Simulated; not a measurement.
# Cs2Au2O4, PBE: a self-consistent calculation at fixed positions

Program: an electronic-structure code (development build), plane waves with its own PAW datasets. The cell is a known structure type with other elements put in, then strained and with its atoms displaced. It was generated, and needn't be a real material.

## Input

Lengths are in Å, energies in eV and positions fractional. Keys for the starting density, mixing and convergence are left out.

```yaml
crystal:
  lattice:
    - [4.48474, -6.0e-06, -0.004946]
    - [2.242378, -6.533361, -0.010017]
    - [0.007218, -0.007542, -6.533927]
  atoms:
    - { symbol: Cs, position: [0.328974, 0.36073, 0.72511] }
    - { symbol: Cs, position: [0.708956, 0.63719, 0.253792] }
    - { symbol: Au, position: [0.971637, 0.026185, 0.755198] }
    - { symbol: Au, position: [0.007946, 0.961528, 0.243322] }
    - { symbol: O, position: [0.092869, 0.783663, 0.020054] }
    - { symbol: O, position: [0.859715, 0.23329, 0.502739] }
    - { symbol: O, position: [0.872178, 0.246185, 0.022323] }
    - { symbol: O, position: [0.134267, 0.756716, 0.508998] }
kpoints:
  mp_grid: { grid: [4, 3, 3], shift: [0.0, 0.5, 0.0] }
magnetization:
  spin_polarized: false
scf:
  occupations: { method: gaussian, width: 0.1641 }
  lower_state_search: "off"
hamiltonian:
  pseudopotentials: { kind: paw }
  xc: pbe
basis:
  ecutwfc: 420
```

## Result

- Free energy: -39902.3913 eV per cell, -4987.7989 eV per atom (its zero depends on the PAW datasets)
- Energy extrapolated to zero smearing: -39902.3900 eV per cell
- Valence electrons: 80
- k-points at the start of the run: 19
- Spin: not polarised

Electrons near each atom are the smooth valence density's integral over a sphere (radii in Å: Cs 1.40, Au 1.40, O 0.95). The spheres may overlap, only waves up to 11 Å⁻¹ are summed, and the values aren't ionic charges.

| Atom | Electrons |
|---|---|
| Cs 1 | 6.74 |
| Cs 2 | 6.75 |
| Au 3 | 17.62 |
| Au 4 | 17.92 |
| O 5 | 5.59 |
| O 6 | 5.45 |
| O 7 | 5.39 |
| O 8 | 5.42 |

Long-wave Fourier components of the smooth valence density, as the integral over the cell of the density times exp(-iG·r), in electrons:

| h k l | d, Å | Re | Im |
|---|---|---|---|
| 0 0 1 | 6.534 | -0.10 | -1.16 |
| 0 1 0 | 6.533 | 26.2 | 1.06 |
| 0 1 1 | 4.625 | 16.3 | 0.70 |
| 0 1 -1 | 4.615 | -11.9 | 0.27 |
| 1 0 0 | 4.242 | 39.9 | 3.31 |
| 1 1 0 | 4.242 | 40.1 | 4.04 |
| 1 1 1 | 3.562 | -4.48 | -0.19 |
| 1 0 1 | 3.560 | 7.07 | -0.60 |
| 1 0 -1 | 3.556 | -2.41 | 2.91 |
| 1 1 -1 | 3.553 | 5.28 | -1.07 |
| 0 0 2 | 3.267 | -13.2 | -4.31 |
| 0 2 0 | 3.267 | 3.19 | 2.85 |
| 1 -1 0 | 3.124 | 17.5 | -1.09 |
| 1 2 0 | 3.124 | 18.8 | 2.59 |

This state isn't known to be the ground state.
